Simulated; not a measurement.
# Sr, a composed functional: a self-consistent calculation at fixed positions

Program: an electronic-structure code (development build), plane waves with its own PAW datasets. The cell is a known structure type with other elements put in, at an estimated volume. It was generated, and needn't be a real material.

## Input

Lengths are in Å, energies in eV and positions fractional. Keys for the starting density, mixing and convergence are left out.

```yaml
crystal:
  lattice:
    - [0.0, 2.537031, 2.537031]
    - [2.537031, 0.0, 2.537031]
    - [2.537031, 2.537031, 0.0]
  atoms:
    - { symbol: Sr, position: [0.0, 0.0, 0.0] }
kpoints:
  mp_grid: { grid: [6, 6, 6], shift: [0.0, 0.0, 0.0] }
magnetization:
  spin_polarized: false
scf:
  occupations: { method: fermi_dirac }
  lower_state_search: "off"
hamiltonian:
  pseudopotentials: { kind: paw }
  xc: { exchange: slater, correlation: lda }
basis:
  ecutwfc: 420
```

## Result

- Free energy: -3443.9421 eV per cell, -3443.9421 eV per atom (its zero depends on the PAW datasets)
- Energy extrapolated to zero smearing: -3443.9155 eV per cell
- Valence electrons: 10
- k-points at the start of the run: 16
- Spin: not polarised

Electrons near each atom are the smooth valence density's integral over a sphere (radii in Å: Sr 1.40). The spheres may overlap, only waves up to 11 Å⁻¹ are summed, and the values aren't ionic charges.

| Atom | Electrons |
|---|---|
| Sr 1 | 8.19 |

Long-wave Fourier components of the smooth valence density, as its integral over the cell times exp(-iG·r), in electrons:

| h k l | d, Å | Re | Im |
|---|---|---|---|
| 0 1 0 | 2.929 | 4.43 | 0.00 |
| 1 0 0 | 2.929 | 4.43 | 0.00 |
| 1 1 1 | 2.929 | 4.43 | 0.00 |
| 0 0 1 | 2.929 | 4.43 | 0.00 |
| 0 1 1 | 2.537 | 3.73 | 0.00 |
| 1 0 1 | 2.537 | 3.73 | 0.00 |
| 1 1 0 | 2.537 | 3.73 | 0.00 |
| 1 2 1 | 1.794 | 1.69 | 0.00 |
| 1 -1 0 | 1.794 | 1.69 | 0.00 |
| 2 1 1 | 1.794 | 1.69 | 0.00 |
| 0 1 -1 | 1.794 | 1.69 | 0.00 |
| 1 0 -1 | 1.794 | 1.69 | 0.00 |
| 1 1 2 | 1.794 | 1.69 | 0.00 |
| 0 2 1 | 1.530 | 0.86 | 0.00 |

This state isn't known to be the ground state.
